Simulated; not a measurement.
# Ti2O2Cl2, r2SCAN with spin-orbit coupling: a self-consistent calculation at fixed positions

Program: an electronic-structure code (development build), plane waves with its own PAW datasets. The cell is a known structure type with other elements put in, then strained and with its atoms displaced. It was generated, and needn't be a real material.

## Input

Lengths are in Å, energies in eV and positions fractional. Keys for the starting density, mixing and convergence are left out.

```yaml
crystal:
  lattice:
    - [3.707718, 0.006945, -0.018353]
    - [0.006395, 3.360431, 0.017631]
    - [-0.041334, 0.043125, 8.18696]
  atoms:
    - { symbol: Ti, position: [0.245699, 0.748808, 0.107208], spin: 1, spin_axis: [-0.00505, 0.00527, 0.99997] }
    - { symbol: Ti, position: [0.756135, 0.236776, 0.881609], spin: 1, spin_axis: [-0.00505, 0.00527, 0.99997] }
    - { symbol: O, position: [0.241283, 0.24512, 0.946907] }
    - { symbol: O, position: [0.766821, 0.734629, 0.053966] }
    - { symbol: Cl, position: [0.241614, 0.257521, 0.329233] }
    - { symbol: Cl, position: [0.763543, 0.749744, 0.666162] }
kpoints:
  mp_grid: { grid: [5, 5, 3], shift: [0.5, 0.0, 0.5] }
magnetization:
  noncollinear: true
  spin_orbit: true
scf:
  occupations: { method: methfessel_paxton, width: 0.0355 }
hamiltonian:
  pseudopotentials: { kind: paw_fr }
  xc: r2scan
basis:
  ecutwfc: 500
```

## Result

- Free energy: -8320.9012 eV per cell, -1386.8169 eV per atom (its zero depends on the PAW datasets)
- Energy extrapolated to zero smearing: -8320.9012 eV per cell
- Valence electrons: 50
- k-points at the start of the run: 75
- Spin: spinor wavefunctions
- Total spin moment of the cell: about (0.0, 0.0, 2.0) μB

Electrons near each atom are the smooth valence density's integral over a sphere (radii in Å: Ti 1.40, O 0.95, Cl 1.28). The spheres may overlap, only waves up to 11 Å⁻¹ are summed, and the values aren't ionic charges. The spin moments are the program's own, under a smooth weight round each atom that overlaps its neighbours', so an atom can show some of a neighbour's spin and they needn't add up to the total.

| Atom | Electrons | Spin moment (x, y, z), μB |
|---|---|---|
| Ti 1 | 11.52 | 0.00, 0.00, 0.75 |
| Ti 2 | 11.39 | 0.00, 0.00, 0.83 |
| O 3 | 5.85 | 0.00, 0.00, 0.16 |
| O 4 | 5.85 | 0.00, 0.00, 0.13 |
| Cl 5 | 6.25 | 0.00, 0.00, 0.03 |
| Cl 6 | 6.27 | 0.00, 0.00, 0.03 |

Long-wave Fourier components of the smooth valence density, as its integral over the cell times exp(-iG·r), in electrons:

| h k l | d, Å | Re | Im |
|---|---|---|---|
| 0 0 1 | 8.186 | 21.2 | 0.45 |
| 0 0 2 | 4.093 | 5.71 | 0.04 |
| 1 0 0 | 3.708 | 2.00 | -0.03 |
| 1 0 -1 | 3.390 | 15.1 | -0.58 |
| 1 0 1 | 3.365 | -13.2 | -0.39 |
| 0 1 0 | 3.360 | 0.07 | 0.01 |
| 0 1 1 | 3.120 | 6.34 | 1.04 |
| 0 1 -1 | 3.097 | -5.92 | -0.57 |
| 1 0 -2 | 2.762 | 3.27 | -0.69 |
| 1 0 2 | 2.734 | -2.58 | -1.00 |
| 0 0 3 | 2.729 | 3.61 | -0.49 |
| 0 1 2 | 2.611 | 22.4 | 1.79 |
| 0 1 -2 | 2.584 | -22.3 | 0.17 |
| 1 1 0 | 2.495 | -0.52 | 0.40 |

This state isn't known to be the ground state.
